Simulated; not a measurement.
# KNi2In9, PBE: a self-consistent calculation at fixed positions

Program: an electronic-structure code (development build), plane waves with its own PAW datasets. The cell is disordered. It was generated, and needn't be a real material.

## Input

Lengths are in Å, energies in eV and positions fractional. Keys for the starting density, mixing and convergence are left out.

```yaml
crystal:
  lattice:
    - [7.039826, -0.990714, -0.598475]
    - [-0.414802, 6.374204, -0.004318]
    - [0.407776, -1.415094, 7.213429]
  atoms:
    - { symbol: K, position: [0.485376, 0.913469, 0.755902] }
    - { symbol: Ni, position: [0.932823, 0.874866, 0.701434] }
    - { symbol: Ni, position: [0.777039, 0.853863, 0.075475] }
    - { symbol: In, position: [0.101258, 0.504059, 0.561829] }
    - { symbol: In, position: [0.401743, 0.278966, 0.380833] }
    - { symbol: In, position: [0.627985, 0.458596, 0.814067] }
    - { symbol: In, position: [0.460942, 0.725872, 0.295169] }
    - { symbol: In, position: [0.782877, 0.116122, 0.444697] }
    - { symbol: In, position: [0.15437, 0.090593, 0.036427] }
    - { symbol: In, position: [0.205766, 0.537642, 0.959105] }
    - { symbol: In, position: [0.071639, 0.832959, 0.333178] }
    - { symbol: In, position: [0.831417, 0.3244, 0.112963] }
kpoints:
  mp_grid: { grid: [3, 3, 3], shift: [0.0, 0.5, 0.0] }
magnetization:
  spin_polarized: false
scf:
  occupations: { method: fermi_dirac }
  lower_state_search: "off"
hamiltonian:
  pseudopotentials: { kind: paw }
  xc: pbe
basis:
  ecutwfc: 420
```

## Result

- Free energy: -63595.4119 eV per cell, -5299.6177 eV per atom (its zero depends on the PAW datasets)
- Energy extrapolated to zero smearing: -63595.2845 eV per cell
- Valence electrons: 162
- k-points at the start of the run: 14
- Spin: not polarised

Electrons near each atom are the smooth valence density's integral over a sphere (radii in Å: K 1.40, Ni 1.38, In 1.40). The spheres may overlap, only waves up to 11 Å⁻¹ are summed, and the values aren't ionic charges.

| Atom | Electrons |
|---|---|
| K 1 | 7.91 |
| Ni 2 | 17.13 |
| Ni 3 | 17.26 |
| In 4 | 11.42 |
| In 5 | 11.39 |
| In 6 | 11.34 |
| In 7 | 11.43 |
| In 8 | 11.44 |
| In 9 | 11.45 |
| In 10 | 11.42 |
| In 11 | 11.44 |
| In 12 | 11.39 |

Long-wave Fourier components of the smooth valence density, as its integral over the cell times exp(-iG·r), in electrons:

| h k l | d, Å | Re | Im |
|---|---|---|---|
| 0 0 1 | 7.213 | 7.03 | -8.84 |
| 1 0 0 | 6.980 | 19.4 | 10.8 |
| 0 1 0 | 6.128 | 10.2 | 15.4 |
| 0 1 -1 | 5.214 | 4.21 | 10.1 |
| 1 -1 0 | 5.165 | 15.8 | 8.94 |
| 1 0 -1 | 5.125 | 5.33 | 2.35 |
| 1 0 1 | 4.913 | -1.52 | 12.6 |
| 1 -1 1 | 4.503 | 21.2 | 7.06 |
| 0 1 1 | 4.267 | -6.93 | -2.57 |
| 1 1 0 | 4.195 | 10.9 | 25.9 |
| 1 -1 -1 | 3.950 | 4.84 | 0.39 |
| 1 1 -1 | 3.913 | 1.79 | -14.9 |
| 0 0 2 | 3.606 | 3.23 | -1.54 |
| 2 0 0 | 3.490 | -3.26 | 3.74 |

This state isn't known to be the ground state.
